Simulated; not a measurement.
# Sr4Cr2N6, BLYP: a self-consistent calculation at fixed positions

Program: an electronic-structure code (development build), plane waves with its own PAW datasets. The cell is strained, with displaced atoms. It was generated, and needn't be a real material.

## Input

Lengths are in Å, energies in eV and positions fractional. Keys for the starting density, mixing and convergence are left out.

```yaml
crystal:
  lattice:
    - [5.75191, -0.024992, 0.005961]
    - [2.560717, 5.378735, 0.083939]
    - [2.508756, 1.08567, 6.097378]
  atoms:
    - { symbol: Sr, position: [0.355866, 0.044052, 0.787597] }
    - { symbol: Sr, position: [0.688876, 0.941093, 0.185541] }
    - { symbol: Sr, position: [0.076886, 0.686576, 0.665486] }
    - { symbol: Sr, position: [0.917158, 0.31547, 0.321365] }
    - { symbol: Cr, position: [0.373262, 0.572047, 0.1681] }
    - { symbol: Cr, position: [0.644873, 0.441406, 0.805161] }
    - { symbol: "N", position: [0.155936, 0.856689, 0.227516] }
    - { symbol: "N", position: [0.861554, 0.167532, 0.730442] }
    - { symbol: "N", position: [0.291822, 0.393507, 0.019916] }
    - { symbol: "N", position: [0.705959, 0.57489, 0.981838] }
    - { symbol: "N", position: [0.383708, 0.319247, 0.426558] }
    - { symbol: "N", position: [0.589662, 0.673189, 0.585798] }
kpoints:
  mp_grid: { grid: [4, 4, 3], shift: [0.5, 0.5, 0.0] }
magnetization:
  spin_polarized: false
scf:
  occupations: { method: methfessel_paxton, width: 0.2771 }
  lower_state_search: "off"
hamiltonian:
  pseudopotentials: { kind: paw }
  xc: blyp
basis:
  ecutwfc: 420
```

## Result

- Free energy: -23319.3191 eV per cell, -1943.2766 eV per atom (its zero depends on the PAW datasets)
- Energy extrapolated to zero smearing: -23319.3265 eV per cell
- Valence electrons: 98
- k-points at the start of the run: 24
- Spin: not polarised

Electrons near each atom are the smooth valence density's integral over a sphere (radii in Å: Sr 1.40, Cr 1.40, N 1.02). The spheres may overlap, only waves up to 11 Å⁻¹ are summed, and the values aren't ionic charges.

| Atom | Electrons |
|---|---|
| Sr 1 | 8.15 |
| Sr 2 | 8.09 |
| Sr 3 | 8.13 |
| Sr 4 | 8.18 |
| Cr 5 | 15.03 |
| Cr 6 | 15.52 |
| N 7 | 4.95 |
| N 8 | 4.97 |
| N 9 | 4.80 |
| N 10 | 5.00 |
| N 11 | 4.76 |
| N 12 | 4.96 |

Long-wave Fourier components of the smooth valence density, as its integral over the cell times exp(-iG·r), in electrons:

| h k l | d, Å | Re | Im |
|---|---|---|---|
| 0 0 1 | 6.077 | 8.95 | 1.27 |
| 0 1 0 | 5.290 | -20.5 | 0.27 |
| 1 0 0 | 4.998 | -14.2 | 1.12 |
| 1 1 1 | 4.651 | 14.9 | -0.79 |
| 1 0 1 | 4.529 | -19.4 | -1.48 |
| 1 1 0 | 4.497 | 16.1 | -2.69 |
| 0 1 1 | 4.434 | -1.77 | 0.46 |
| 0 1 -1 | 3.658 | -10.0 | 2.60 |
| 1 0 -1 | 3.420 | 1.57 | 1.19 |
| 1 1 2 | 3.208 | -2.15 | -0.12 |
| 1 -1 0 | 3.130 | 5.63 | -0.12 |
| 1 1 -1 | 3.059 | -5.83 | 0.68 |
| 0 0 2 | 3.039 | -20.9 | -5.97 |
| 1 0 2 | 2.993 | -9.54 | -1.80 |

This state isn't known to be the ground state.
